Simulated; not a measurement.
# Ir2Mo2, r2SCAN: a self-consistent calculation at fixed positions

Program: an electronic-structure code (development build), plane waves with its own PAW datasets. The cell is strained, with displaced atoms. It was generated, and needn't be a real material.

## Input

Lengths are in Å, energies in eV and positions fractional. Keys for the starting density, mixing and convergence are left out.

```yaml
crystal:
  lattice:
    - [4.434556, -0.015874, 0.012344]
    - [-0.009864, 2.732123, 0.018221]
    - [0.013389, 0.031807, 4.809178]
  atoms:
    - { symbol: Ir, position: [0.258787, 0.507141, 0.684759] }
    - { symbol: Ir, position: [0.735133, 0.568453, 0.33864] }
    - { symbol: Mo, position: [0.255718, 0.01117, 0.132786] }
    - { symbol: Mo, position: [0.687802, 0.964439, 0.840848] }
kpoints:
  mp_grid: { grid: [4, 7, 4], shift: [0.5, 0.0, 0.5] }
magnetization:
  spin_polarized: false
scf:
  occupations: { method: fermi_dirac }
  lower_state_search: "off"
hamiltonian:
  pseudopotentials: { kind: paw }
  xc: r2scan
basis:
  ecutwfc: 500
```

## Result

- Free energy: -33832.7163 eV per cell, -8458.1791 eV per atom (its zero depends on the PAW datasets)
- Energy extrapolated to zero smearing: -33832.6805 eV per cell
- Valence electrons: 62
- k-points at the start of the run: 56
- Spin: not polarised

Electrons near each atom are the smooth valence density's integral over a sphere (radii in Å: Ir 1.40, Mo 1.40). The spheres may overlap, only waves up to 11 Å⁻¹ are summed, and the values aren't ionic charges.

| Atom | Electrons |
|---|---|
| Ir 1 | 16.49 |
| Ir 2 | 16.26 |
| Mo 3 | 13.13 |
| Mo 4 | 13.28 |

Long-wave Fourier components of the smooth valence density, as the integral over the cell of the density times exp(-iG·r), in electrons:

| h k l | d, Å | Re | Im |
|---|---|---|---|
| 0 0 1 | 4.809 | 0.59 | 2.03 |
| 1 0 0 | 4.434 | -6.36 | -0.81 |
| 1 0 1 | 3.269 | 5.05 | -5.06 |
| 1 0 -1 | 3.251 | -7.42 | -0.68 |
| 0 1 0 | 2.732 | -3.53 | 5.27 |
| 0 0 2 | 2.404 | -11.6 | 0.80 |
| 0 1 1 | 2.389 | 14.6 | -1.99 |
| 0 1 -1 | 2.362 | 12.4 | -0.74 |
| 1 -1 0 | 2.333 | 2.97 | 0.93 |
| 1 1 0 | 2.318 | -5.53 | -0.61 |
| 2 0 0 | 2.217 | -22.0 | -3.75 |
| 1 0 2 | 2.119 | -17.7 | -1.64 |
| 1 0 -2 | 2.109 | 20.0 | 1.88 |
| 1 -1 -1 | 2.106 | 15.6 | 3.06 |

This state isn't known to be the ground state.
